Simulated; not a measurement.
# NaRhCr2F6, r2SCAN: a self-consistent calculation at fixed positions

Program: an electronic-structure code (development build), plane waves with its own PAW datasets. The cell is a known structure type with other elements put in, at an estimated volume. It was generated, and needn't be a real material.

## Input

Lengths are in Å, energies in eV and positions fractional. Keys for the starting density, mixing and convergence are left out.

```yaml
crystal:
  lattice:
    - [0.0, 3.74123, 3.74123]
    - [3.74123, 0.0, 3.74123]
    - [3.74123, 3.74123, 0.0]
  atoms:
    - { symbol: Na, position: [0.5, 0.5, 0.5] }
    - { symbol: Rh, position: [0.0, 0.0, 0.0] }
    - { symbol: Cr, position: [0.25, 0.25, 0.25] }
    - { symbol: Cr, position: [0.75, 0.75, 0.75] }
    - { symbol: F, position: [0.766, 0.234, 0.234] }
    - { symbol: F, position: [0.234, 0.766, 0.234] }
    - { symbol: F, position: [0.234, 0.766, 0.766] }
    - { symbol: F, position: [0.766, 0.234, 0.766] }
    - { symbol: F, position: [0.234, 0.234, 0.766] }
    - { symbol: F, position: [0.766, 0.766, 0.234] }
kpoints:
  mp_grid: { grid: [4, 4, 4], shift: [0.0, 0.0, 0.0] }
magnetization:
  spin_polarized: false
scf:
  occupations: { method: fermi_dirac }
  lower_state_search: "off"
hamiltonian:
  pseudopotentials: { kind: paw }
  xc: r2scan
basis:
  ecutwfc: 500
```

## Result

- Free energy: -19513.0799 eV per cell, -1951.3080 eV per atom (its zero depends on the PAW datasets)
- Energy extrapolated to zero smearing: -19512.8725 eV per cell
- Valence electrons: 96
- k-points at the start of the run: 8
- Spin: not polarised

Electrons near each atom are the smooth valence density's integral over a sphere (radii in Å: Na 1.40, Rh 1.40, Cr 1.40, F 0.96). The spheres may overlap, only waves up to 11 Å⁻¹ are summed, and the values aren't ionic charges.

| Atom | Electrons |
|---|---|
| Na 1 | 9.51 |
| Rh 2 | 19.70 |
| Cr 3 | 12.75 |
| Cr 4 | 12.75 |
| F 5 | 6.92 |
| F 6 | 6.92 |
| F 7 | 6.92 |
| F 8 | 6.92 |
| F 9 | 6.92 |
| F 10 | 6.92 |

Long-wave Fourier components of the smooth valence density, as its integral over the cell times exp(-iG·r), in electrons:

| h k l | d, Å | Re | Im |
|---|---|---|---|
| 0 0 1 | 4.320 | 9.34 | 0.00 |
| 0 1 0 | 4.320 | 9.34 | 0.00 |
| 1 0 0 | 4.320 | 9.34 | 0.00 |
| 1 1 1 | 4.320 | 9.34 | 0.00 |
| 0 1 1 | 3.741 | 10.5 | 0.00 |
| 1 0 1 | 3.741 | 10.5 | 0.00 |
| 1 1 0 | 3.741 | 10.5 | 0.00 |
| 0 1 -1 | 2.645 | 23.4 | 0.00 |
| 1 0 -1 | 2.645 | 23.4 | 0.00 |
| 1 1 2 | 2.645 | 23.4 | 0.00 |
| 1 2 1 | 2.645 | 23.4 | 0.00 |
| 1 -1 0 | 2.645 | 23.4 | 0.00 |
| 2 1 1 | 2.645 | 23.4 | 0.00 |
| 0 1 2 | 2.256 | 1.34 | 0.00 |

This state isn't known to be the ground state.
